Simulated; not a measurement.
# Al3TmPbSi2, PBE: a self-consistent calculation at fixed positions

Program: an electronic-structure code (development build), plane waves with its own PAW datasets. The cell is a crystal's, with a point defect. It was generated, and needn't be a real material.

## Input

Lengths are in Å, energies in eV and positions fractional. Keys for the starting density, mixing and convergence are left out.

```yaml
crystal:
  lattice:
    - [0.099178, 4.202934, -0.055239]
    - [5.05044, -1.977167, 0.012478]
    - [1.226954, 0.118237, -6.777977]
  atoms:
    - { symbol: Al, position: [0.972313, 0.964857, 0.018522] }
    - { symbol: Tm, position: [0.610737, 0.203114, 0.6684] }
    - { symbol: Pb, position: [0.432201, 0.779797, 0.33523] }
    - { symbol: Al, position: [0.326091, 0.596668, 0.863056] }
    - { symbol: Al, position: [0.662202, 0.399581, 0.149432] }
    - { symbol: Si, position: [0.055157, 0.147017, 0.386012] }
    - { symbol: Si, position: [0.889296, 0.825726, 0.651447] }
kpoints:
  mp_grid: { grid: [5, 4, 3], shift: [0.0, 0.5, 0.0] }
magnetization:
  spin_polarized: false
scf:
  occupations: { method: fermi_dirac }
  lower_state_search: "off"
hamiltonian:
  pseudopotentials: { kind: paw }
  xc: pbe
basis:
  ecutwfc: 420
```

## Result

- Free energy: -27701.2494 eV per cell, -3957.3213 eV per atom (its zero depends on the PAW datasets)
- Energy extrapolated to zero smearing: -27701.0509 eV per cell
- Valence electrons: 54
- k-points at the start of the run: 30
- Spin: not polarised

Electrons near each atom are the smooth valence density's integral over a sphere (radii in Å: Al 1.40, Tm 1.40, Pb 1.40, Si 1.40). The spheres may overlap, only waves up to 11 Å⁻¹ are summed, and the values aren't ionic charges.

| Atom | Electrons |
|---|---|
| Al 1 | 1.93 |
| Tm 2 | 20.97 |
| Pb 3 | 12.09 |
| Al 4 | 1.96 |
| Al 5 | 1.90 |
| Si 6 | 3.50 |
| Si 7 | 3.56 |

Long-wave Fourier components of the smooth valence density, as its integral over the cell times exp(-iG·r), in electrons:

| h k l | d, Å | Re | Im |
|---|---|---|---|
| 0 0 1 | 6.773 | -15.8 | 8.01 |
| 0 1 0 | 5.012 | 9.36 | -7.49 |
| 0 1 1 | 4.428 | 14.9 | 7.28 |
| 1 0 0 | 3.932 | -19.1 | 8.41 |
| 1 -1 0 | 3.815 | -16.1 | -1.91 |
| 0 1 -1 | 3.721 | -23.9 | 1.22 |
| 1 0 1 | 3.550 | -3.81 | -8.39 |
| 1 -1 -1 | 3.390 | -5.37 | 8.62 |
| 0 0 2 | 3.386 | -12.6 | -7.10 |
| 1 0 -1 | 3.268 | 20.8 | 1.14 |
| 1 -1 1 | 3.262 | 21.6 | -7.04 |
| 0 1 2 | 3.075 | -20.8 | 1.26 |
| 1 0 2 | 2.696 | 20.7 | 0.74 |
| 1 1 0 | 2.670 | 7.97 | 7.26 |

This state isn't known to be the ground state.
